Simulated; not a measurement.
# Ga2Pt2Mn2, PBE: a self-consistent calculation at fixed positions

Program: an electronic-structure code (development build), plane waves with its own PAW datasets. The cell is a slab in vacuum. It was generated, and needn't be a real material.

## Input

Lengths are in Å, energies in eV and positions fractional. Keys for the starting density, mixing and convergence are left out.

```yaml
crystal:
  lattice:
    - [5.665882, 0.0, 0.0]
    - [0.248425, 4.299071, 0.0]
    - [0.0, 0.0, 14.639771]
  atoms:
    - { symbol: Ga, position: [0.755921, 0.922897, 0.207654] }
    - { symbol: Ga, position: [0.3139, 0.423661, 0.131634] }
    - { symbol: Pt, position: [0.264703, 0.945123, 0.194258] }
    - { symbol: Pt, position: [0.743153, 0.390775, 0.127015] }
    - { symbol: Mn, position: [0.99795, 0.965367, 0.032584] }
    - { symbol: Mn, position: [0.508502, 0.984002, 0.037855] }
kpoints:
  mp_grid: { grid: [3, 4, 1], shift: [0.5, 0.5, 0.0] }
magnetization:
  spin_polarized: false
scf:
  occupations: { method: fermi_dirac }
  lower_state_search: "off"
hamiltonian:
  pseudopotentials: { kind: paw }
  xc: pbe
basis:
  ecutwfc: 420
```

## Result

- Free energy: -40402.5999 eV per cell, -6733.7666 eV per atom (its zero depends on the PAW datasets)
- Energy extrapolated to zero smearing: -40402.3309 eV per cell
- Valence electrons: 92
- k-points at the start of the run: 6
- Spin: not polarised

Electrons near each atom are the smooth valence density's integral over a sphere (radii in Å: Ga 1.40, Pt 1.40, Mn 1.40). The spheres may overlap, only waves up to 11 Å⁻¹ are summed, and the values aren't ionic charges.

| Atom | Electrons |
|---|---|
| Ga 1 | 12.07 |
| Ga 2 | 12.43 |
| Pt 3 | 17.01 |
| Pt 4 | 17.06 |
| Mn 5 | 13.99 |
| Mn 6 | 14.16 |

Long-wave Fourier components of the smooth valence density, as the integral over the cell of the density times exp(-iG·r), in electrons:

| h k l | d, Å | Re | Im |
|---|---|---|---|
| 0 0 1 | 14.640 | 59.0 | -57.3 |
| 0 0 2 | 7.320 | 0.82 | -57.2 |
| 1 0 0 | 5.656 | -6.16 | 1.85 |
| 1 0 1 | 5.276 | -3.63 | 7.24 |
| 1 0 -1 | 5.276 | -3.82 | -2.85 |
| 0 0 3 | 4.880 | -20.1 | -17.7 |
| 1 0 2 | 4.476 | 2.39 | 8.96 |
| 1 0 -2 | 4.476 | 0.37 | -3.43 |
| 0 1 0 | 4.299 | 26.4 | -0.33 |
| 0 1 1 | 4.125 | 16.5 | -14.6 |
| 0 1 -1 | 4.125 | 16.4 | 9.07 |
| 0 1 2 | 3.707 | -1.22 | -7.01 |
| 0 1 -2 | 3.707 | 10.8 | 0.12 |
| 1 0 3 | 3.695 | 7.80 | 5.81 |

This state isn't known to be the ground state. Spin polarisation was switched off, and a magnetic state may lie much lower.
